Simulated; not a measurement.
# V6P3, r2SCAN: a self-consistent calculation at fixed positions

Program: an electronic-structure code (development build), plane waves with its own PAW datasets. The cell is a known structure type with other elements put in, at an estimated volume. It was generated, and needn't be a real material. It carries a charge of -2 e.

## Input

Lengths are in Å, energies in eV and positions fractional. Keys for the starting density, mixing and convergence are left out.

```yaml
crystal:
  lattice:
    - [2.93115111, 5.07689776, 0.0]
    - [-2.93115111, 5.07689776, 0.0]
    - [0.0, 0.0, 3.56271421]
  atoms:
    - { symbol: V, position: [0.256, 0.744, 0.0] }
    - { symbol: V, position: [0.744, 0.0, 0.0] }
    - { symbol: V, position: [0.0, 0.256, 0.0] }
    - { symbol: V, position: [0.596, 0.404, 0.5] }
    - { symbol: V, position: [0.404, 0.0, 0.5] }
    - { symbol: V, position: [0.0, 0.596, 0.5] }
    - { symbol: P, position: [0.0, 0.0, 0.5] }
    - { symbol: P, position: [0.3333, 0.3334, 0.0] }
    - { symbol: P, position: [0.6667, 0.6666, 0.0] }
kpoints:
  mp_grid: { grid: [4, 4, 5], shift: [0.0, 0.0, 0.0] }
magnetization:
  spin_polarized: false
scf:
  occupations: { method: fermi_dirac }
  lower_state_search: "off"
hamiltonian:
  pseudopotentials: { kind: paw }
  xc: r2scan
total_charge: -2
basis:
  ecutwfc: 500
```

## Result

- Free energy: -19748.8979 eV per cell, -2194.3220 eV per atom (its zero depends on the PAW datasets)
- Energy extrapolated to zero smearing: -19748.7571 eV per cell
- Valence electrons: 95
- k-points at the start of the run: 21
- Spin: not polarised

Electrons near each atom are the smooth valence density's integral over a sphere (radii in Å: V 1.40, P 1.39). The spheres may overlap, only waves up to 11 Å⁻¹ are summed, and the values aren't ionic charges.

| Atom | Electrons |
|---|---|
| V 1 | 13.43 |
| V 2 | 13.42 |
| V 3 | 13.43 |
| V 4 | 12.82 |
| V 5 | 12.82 |
| V 6 | 12.82 |
| P 7 | 5.92 |
| P 8 | 5.76 |
| P 9 | 5.76 |

Long-wave Fourier components of the smooth valence density, as the integral over the cell of the density times exp(-iG·r), in electrons:

| h k l | d, Å | Re | Im |
|---|---|---|---|
| 0 1 0 | 5.077 | 3.09 | 0.00 |
| 1 0 0 | 5.077 | 3.09 | 0.00 |
| 1 1 0 | 5.077 | 3.09 | 0.00 |
| 0 0 1 | 3.563 | 2.70 | 0.00 |
| 1 -1 0 | 2.931 | -14.4 | 0.15 |
| 1 2 0 | 2.931 | -14.4 | 0.15 |
| 2 1 0 | 2.931 | -14.4 | -0.15 |
| 0 1 1 | 2.916 | 9.56 | 0.00 |
| 0 1 -1 | 2.916 | 9.56 | 0.00 |
| 1 0 1 | 2.916 | 9.56 | 0.00 |
| 1 0 -1 | 2.916 | 9.56 | 0.00 |
| 1 1 1 | 2.916 | 9.56 | 0.00 |
| 1 1 -1 | 2.916 | 9.56 | 0.00 |
| 0 2 0 | 2.538 | 5.19 | 0.00 |

This state isn't known to be the ground state.
